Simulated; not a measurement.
# Tl3LuS3, revPBE: a self-consistent calculation at fixed positions

Program: an electronic-structure code (development build), plane waves with its own PAW datasets. The cell is a crystal's, with a point defect. It was generated, and needn't be a real material.

## Input

Lengths are in Å, energies in eV and positions fractional. Keys for the starting density, mixing and convergence are left out.

```yaml
crystal:
  lattice:
    - [6.129381, 0.044528, 0.022173]
    - [-1.633281, 5.9166, 0.021814]
    - [-1.672473, -2.217813, 5.401418]
  atoms:
    - { symbol: Tl, position: [0.99158, 0.006149, 0.603743] }
    - { symbol: Tl, position: [0.622293, 0.994519, 0.005851] }
    - { symbol: Tl, position: [0.991886, 0.615135, 0.997298] }
    - { symbol: Lu, position: [0.44098, 0.45091, 0.44138] }
    - { symbol: S, position: [0.445167, 0.438, 0.074569] }
    - { symbol: S, position: [0.067382, 0.434808, 0.430247] }
    - { symbol: S, position: [0.438758, 0.066562, 0.433797] }
kpoints:
  mp_grid: { grid: [4, 4, 4], shift: [0.5, 0.0, 0.5] }
magnetization:
  spin_polarized: false
scf:
  occupations: { method: fermi_dirac, width: 0.0806 }
  lower_state_search: "off"
hamiltonian:
  pseudopotentials: { kind: paw }
  xc: revpbe
total_charge: -1
basis:
  ecutwfc: 420
```

## Result

- Free energy: -51814.4243 eV per cell, -7402.0606 eV per atom (its zero depends on the PAW datasets)
- Energy extrapolated to zero smearing: -51814.3945 eV per cell
- Valence electrons: 83
- k-points at the start of the run: 32
- Spin: not polarised

Electrons near each atom are the smooth valence density's integral over a sphere (radii in Å: Tl 1.40, Lu 1.40, S 1.32). The spheres may overlap, only waves up to 11 Å⁻¹ are summed, and the values aren't ionic charges.

| Atom | Electrons |
|---|---|
| Tl 1 | 11.21 |
| Tl 2 | 11.21 |
| Tl 3 | 11.20 |
| Lu 4 | 23.55 |
| S 5 | 5.51 |
| S 6 | 5.48 |
| S 7 | 5.41 |

Long-wave Fourier components of the smooth valence density, as its integral over the cell times exp(-iG·r), in electrons:

| h k l | d, Å | Re | Im |
|---|---|---|---|
| 0 1 0 | 5.500 | -12.2 | -5.53 |
| 1 0 0 | 5.493 | -11.6 | -5.05 |
| 0 0 1 | 5.418 | -12.2 | -7.94 |
| 0 1 -1 | 4.875 | 14.1 | 0.21 |
| 1 0 -1 | 4.871 | 14.6 | 0.59 |
| 1 -1 0 | 4.867 | 15.3 | 2.30 |
| 1 1 -1 | 3.673 | -29.7 | -0.25 |
| 1 -1 1 | 3.621 | -27.8 | -3.19 |
| 1 -1 -1 | 3.620 | -28.4 | -0.23 |
| 1 1 0 | 3.330 | 6.14 | 23.9 |
| 0 1 1 | 3.293 | 5.91 | 23.9 |
| 1 0 1 | 3.292 | 5.34 | 25.2 |
| 0 2 -1 | 2.934 | -17.1 | -9.91 |
| 2 0 -1 | 2.930 | -15.5 | -13.0 |

This state isn't known to be the ground state.
